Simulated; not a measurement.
# Co2La2Si2, HSE06: a self-consistent calculation at fixed positions

Program: an electronic-structure code (development build), plane waves with its own PAW datasets. The cell is a known structure type with other elements put in, at an estimated volume. It was generated, and needn't be a real material.

## Input

Lengths are in Å, energies in eV and positions fractional. Keys for the starting density, mixing and convergence are left out.

```yaml
crystal:
  lattice:
    - [4.140431, 0.0, 0.0]
    - [0.0, 4.140431, 0.0]
    - [0.0, 0.0, 6.938233]
  atoms:
    - { symbol: Co, position: [0.0, 0.0, 0.0] }
    - { symbol: Co, position: [0.5, 0.5, 0.0] }
    - { symbol: La, position: [0.0, 0.5, 0.33] }
    - { symbol: La, position: [0.5, 0.0, 0.67] }
    - { symbol: Si, position: [0.0, 0.5, 0.83] }
    - { symbol: Si, position: [0.5, 0.0, 0.17] }
kpoints:
  mp_grid: { grid: [3, 3, 2], shift: [0, 0, 0] }
magnetization:
  spin_polarized: false
scf:
  occupations: { method: fermi_dirac }
hamiltonian:
  pseudopotentials: { kind: paw }
  xc: hse06
basis:
  ecutwfc: 420
```

## Result

The hybrid ran on the mesh above. Its free energy and density were then corrected to a 4×4×3 mesh, by adding the change that a PBE run showed between the two meshes.

- Free energy: -24032.7509 eV per cell, -4005.4585 eV per atom (its zero depends on the PAW datasets)
- Valence electrons: 64
- k-points at the start of the run: 6
- Spin: not polarised

Electrons near each atom are the smooth valence density's integral over a sphere (radii in Å: Co 1.39, La 1.40, Si 1.40). The spheres may overlap, only waves up to 11 Å⁻¹ are summed, and the values aren't ionic charges.

| Atom | Electrons |
|---|---|
| Co 1 | 16.91 |
| Co 2 | 16.91 |
| La 3 | 8.25 |
| La 4 | 8.25 |
| Si 5 | 3.53 |
| Si 6 | 3.53 |

Long-wave Fourier components of the smooth valence density, as its integral over the cell times exp(-iG·r), in electrons:

| h k l | d, Å | Re | Im |
|---|---|---|---|
| 0 0 1 | 6.938 | 26.7 | 0.00 |
| 0 1 1 | 3.555 | 0.00 | 6.14 |
| 0 1 -1 | 3.555 | 0.00 | -6.14 |
| 1 0 1 | 3.555 | 0.00 | -6.14 |
| 1 0 -1 | 3.555 | 0.00 | 6.14 |
| 0 0 2 | 3.469 | 19.7 | 0.00 |
| 1 1 0 | 2.928 | 15.5 | 0.00 |
| 1 -1 0 | 2.928 | 15.5 | 0.00 |
| 1 1 1 | 2.697 | 26.3 | 0.00 |
| 1 1 -1 | 2.697 | 26.3 | 0.00 |
| 1 -1 1 | 2.697 | 26.3 | 0.00 |
| 1 -1 -1 | 2.697 | 26.3 | 0.00 |
| 0 1 2 | 2.659 | 0.00 | -6.37 |
| 0 1 -2 | 2.659 | 0.00 | 6.37 |

This state isn't known to be the ground state.
